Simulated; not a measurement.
# MnS, r2SCAN: a self-consistent calculation at fixed positions

Program: an electronic-structure code (development build), plane waves with its own PAW datasets. The cell is a known structure type with other elements put in, at an estimated volume. It was generated, and needn't be a real material.

## Input

Lengths are in Å, energies in eV and positions fractional. Keys for the starting density, mixing and convergence are left out.

```yaml
crystal:
  lattice:
    - [0.0, 2.63734129, 2.63734129]
    - [2.63734129, 0.0, 2.63734129]
    - [2.63734129, 2.63734129, 0.0]
  atoms:
    - { symbol: Mn, position: [0.0, 0.0, 0.0], spin: 4.5 }
    - { symbol: S, position: [0.5, 0.5, 0.5] }
kpoints:
  mp_grid: { grid: [6, 6, 6], shift: [0.0, 0.0, 0.0] }
magnetization:
  spin_polarized: true
scf:
  occupations: { method: gaussian, width: 0.0504 }
hamiltonian:
  pseudopotentials: { kind: paw }
  xc: r2scan
basis:
  ecutwfc: 500
```

## Result

- Free energy: -4811.8418 eV per cell, -2405.9209 eV per atom (its zero depends on the PAW datasets)
- Energy extrapolated to zero smearing: -4811.8417 eV per cell
- Valence electrons: 21
- k-points at the start of the run: 16
- Spin: collinear
- Total spin moment of the cell: about 5.0 μB

Electrons near each atom are the smooth valence density's integral over a sphere (radii in Å: Mn 1.40, S 1.32). The spheres may overlap, only waves up to 11 Å⁻¹ are summed, and the values aren't ionic charges. The spin moments are the program's own, from other spheres that don't overlap.

| Atom | Electrons | Spin moment, μB |
|---|---|---|
| Mn 1 | 13.83 | 4.49 |
| S 2 | 5.45 | 0.18 |

Long-wave Fourier components of the smooth valence density, as its integral over the cell times exp(-iG·r), in electrons:

| h k l | d, Å | Re | Im |
|---|---|---|---|
| 0 0 1 | 3.045 | 7.64 | 0.00 |
| 0 1 0 | 3.045 | 7.64 | 0.00 |
| 1 0 0 | 3.045 | 7.64 | 0.00 |
| 1 1 1 | 3.045 | 7.64 | 0.00 |
| 0 1 1 | 2.637 | 11.6 | 0.00 |
| 1 0 1 | 2.637 | 11.6 | 0.00 |
| 1 1 0 | 2.637 | 11.6 | 0.00 |
| 0 1 -1 | 1.865 | 7.58 | 0.00 |
| 1 0 -1 | 1.865 | 7.58 | 0.00 |
| 1 1 2 | 1.865 | 7.58 | 0.00 |
| 1 2 1 | 1.865 | 7.58 | 0.00 |
| 1 -1 0 | 1.865 | 7.58 | 0.00 |
| 2 1 1 | 1.865 | 7.58 | 0.00 |
| 0 1 2 | 1.590 | 5.78 | 0.00 |

This state isn't known to be the ground state.
